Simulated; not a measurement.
# Ho2Ta2O8, PBE: a self-consistent calculation at fixed positions

Program: an electronic-structure code (development build), plane waves with its own PAW datasets. The cell matches entry 7707608 of the Crystallography Open Database, at 1.013 times its volume per atom.

## Input

Lengths are in Å, energies in eV and positions fractional. Keys for the starting density, mixing and convergence are left out.

```yaml
crystal:
  lattice:
    - [5.136141, 0.0, 0.0]
    - [0.0, 5.478544, 0.0]
    - [-0.600008, 0.0, 5.290512]
  atoms:
    - { symbol: Ho, position: [0.5, 0.73345, 0.25] }
    - { symbol: Ho, position: [0.5, 0.26655, 0.75] }
    - { symbol: Ta, position: [0.0, 0.1945, 0.25] }
    - { symbol: Ta, position: [0.0, 0.8055, 0.75] }
    - { symbol: O, position: [0.2491, 0.4171, 0.3987] }
    - { symbol: O, position: [0.7509, 0.4171, 0.1013] }
    - { symbol: O, position: [0.7509, 0.5829, 0.6013] }
    - { symbol: O, position: [0.2491, 0.5829, 0.8987] }
    - { symbol: O, position: [0.2316, 0.0617, 0.0041] }
    - { symbol: O, position: [0.7684, 0.0617, 0.4959] }
    - { symbol: O, position: [0.7684, 0.9383, 0.9959] }
    - { symbol: O, position: [0.2316, 0.9383, 0.5041] }
kpoints:
  mp_grid: { grid: [4, 4, 4], shift: [0.0, 0.0, 0.5] }
magnetization:
  spin_polarized: false
scf:
  occupations: { method: fermi_dirac }
  lower_state_search: "off"
hamiltonian:
  pseudopotentials: { kind: paw }
  xc: pbe
basis:
  ecutwfc: 420
```

## Result

- Free energy: -47054.3938 eV per cell, -3921.1995 eV per atom (its zero depends on the PAW datasets)
- Energy extrapolated to zero smearing: -47053.6489 eV per cell
- Valence electrons: 116
- k-points at the start of the run: 24
- Spin: not polarised

Electrons near each atom are the smooth valence density's integral over a sphere (radii in Å: Ho 1.40, Ta 1.40, O 0.95). The spheres may overlap, only waves up to 11 Å⁻¹ are summed, and the values aren't ionic charges.

| Atom | Electrons |
|---|---|
| Ho 1 | 18.94 |
| Ho 2 | 18.94 |
| Ta 3 | 11.91 |
| Ta 4 | 11.91 |
| O 5 | 5.77 |
| O 6 | 5.77 |
| O 7 | 5.77 |
| O 8 | 5.77 |
| O 9 | 5.77 |
| O 10 | 5.77 |
| O 11 | 5.77 |
| O 12 | 5.77 |

Long-wave Fourier components of the smooth valence density, as its integral over the cell times exp(-iG·r), in electrons:

| h k l | d, Å | Re | Im |
|---|---|---|---|
| 0 1 0 | 5.479 | 4.41 | 0.00 |
| 1 0 0 | 5.103 | -12.8 | 0.00 |
| 0 1 1 | 3.806 | 9.40 | 0.00 |
| 0 1 -1 | 3.806 | -9.40 | 0.00 |
| 1 1 0 | 3.734 | 10.6 | 0.00 |
| 1 -1 0 | 3.734 | 10.6 | 0.00 |
| 1 1 -1 | 3.177 | 41.3 | 0.00 |
| 1 -1 -1 | 3.177 | -41.3 | 0.00 |
| 1 1 1 | 2.939 | -37.9 | 0.00 |
| 1 -1 1 | 2.939 | 37.9 | 0.00 |
| 0 2 0 | 2.739 | -12.9 | 0.00 |
| 0 0 2 | 2.645 | -14.3 | 0.00 |
| 2 0 0 | 2.552 | 2.75 | 0.00 |
| 1 0 -2 | 2.465 | 0.88 | 0.00 |

This state isn't known to be the ground state.
